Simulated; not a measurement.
# CaVC2O6, r2SCAN +U: a self-consistent calculation at fixed positions

Program: an electronic-structure code (development build), plane waves with its own PAW datasets. The cell is a known structure type with other elements put in, at an estimated volume. It was generated, and needn't be a real material.

## Input

Lengths are in Å, energies in eV and positions fractional. Keys for the starting density, mixing and convergence are left out.

```yaml
crystal:
  lattice:
    - [2.414676, 4.18233675, 0.0]
    - [-2.414676, 4.18233675, 0.0]
    - [-2.414676, 1.39410888, 5.35925626]
  atoms:
    - { symbol: Ca, position: [0.0, 0.0, 0.0] }
    - { symbol: V, position: [0.5, 0.0, 0.5] }
    - { symbol: C, position: [0.2429, 0.5142, 0.7287] }
    - { symbol: C, position: [0.7571, 0.4858, 0.2713] }
    - { symbol: O, position: [0.4924, 0.2294, 0.7317] }
    - { symbol: O, position: [0.2782, 0.7607, 0.7317] }
    - { symbol: O, position: [0.9611, 0.5465, 0.7317] }
    - { symbol: O, position: [0.5076, 0.7706, 0.2683] }
    - { symbol: O, position: [0.7218, 0.2393, 0.2683] }
    - { symbol: O, position: [0.0389, 0.4535, 0.2683] }
kpoints:
  mp_grid: { grid: [5, 5, 4], shift: [0.0, 0.0, 0.5] }
magnetization:
  spin_polarized: false
scf:
  occupations: { method: fermi_dirac, width: 0.1253 }
  lower_state_search: "off"
hamiltonian:
  pseudopotentials: { kind: paw }
  xc: r2scan
  hubbard:
    projectors: all-electron-ortho-atomic
    sites: [{ species: V, l: d, u_eff: 1.3 }]
basis:
  ecutwfc: 500
```

## Result

- Free energy: -8655.9084 eV per cell, -865.5908 eV per atom (its zero depends on the PAW datasets)
- Energy extrapolated to zero smearing: -8655.7681 eV per cell
- Valence electrons: 67
- k-points at the start of the run: 50
- Spin: not polarised

Electrons near each atom are the smooth valence density's integral over a sphere (radii in Å: Ca 1.40, V 1.40, C 1.06, O 0.95). The spheres may overlap, only waves up to 11 Å⁻¹ are summed, and the values aren't ionic charges.

| Atom | Electrons |
|---|---|
| Ca 1 | 8.47 |
| V 2 | 12.35 |
| C 3 | 5.90 |
| C 4 | 5.90 |
| O 5 | 6.01 |
| O 6 | 6.01 |
| O 7 | 6.01 |
| O 8 | 6.01 |
| O 9 | 6.01 |
| O 10 | 6.01 |

Eigenvalues of the Hubbard occupation matrices (for one spin):

- V 2 3d: 0.06 0.14 0.14 0.73 0.73

Long-wave Fourier components of the smooth valence density, as its integral over the cell times exp(-iG·r), in electrons:

| h k l | d, Å | Re | Im |
|---|---|---|---|
| 0 0 1 | 5.359 | -7.77 | 0.00 |
| 1 1 0 | 4.048 | -4.83 | 0.00 |
| 0 1 1 | 4.048 | -4.83 | 0.00 |
| 1 0 0 | 4.048 | -4.83 | 0.00 |
| 0 1 0 | 3.710 | 3.59 | 0.00 |
| 1 0 -1 | 3.710 | 3.59 | 0.00 |
| 1 1 1 | 3.710 | 3.59 | 0.00 |
| 0 1 2 | 2.898 | 24.5 | 0.00 |
| 1 0 1 | 2.898 | 24.4 | 0.00 |
| 1 1 -1 | 2.898 | 24.5 | 0.00 |
| 0 0 2 | 2.680 | -14.9 | 0.00 |
| 0 1 -1 | 2.549 | 1.04 | 0.00 |
| 1 0 -2 | 2.549 | 1.04 | 0.00 |
| 1 1 2 | 2.549 | 1.04 | 0.00 |

A later search on this cell and these settings reached a state 7.6 meV per atom lower, so the state above isn't the ground state.
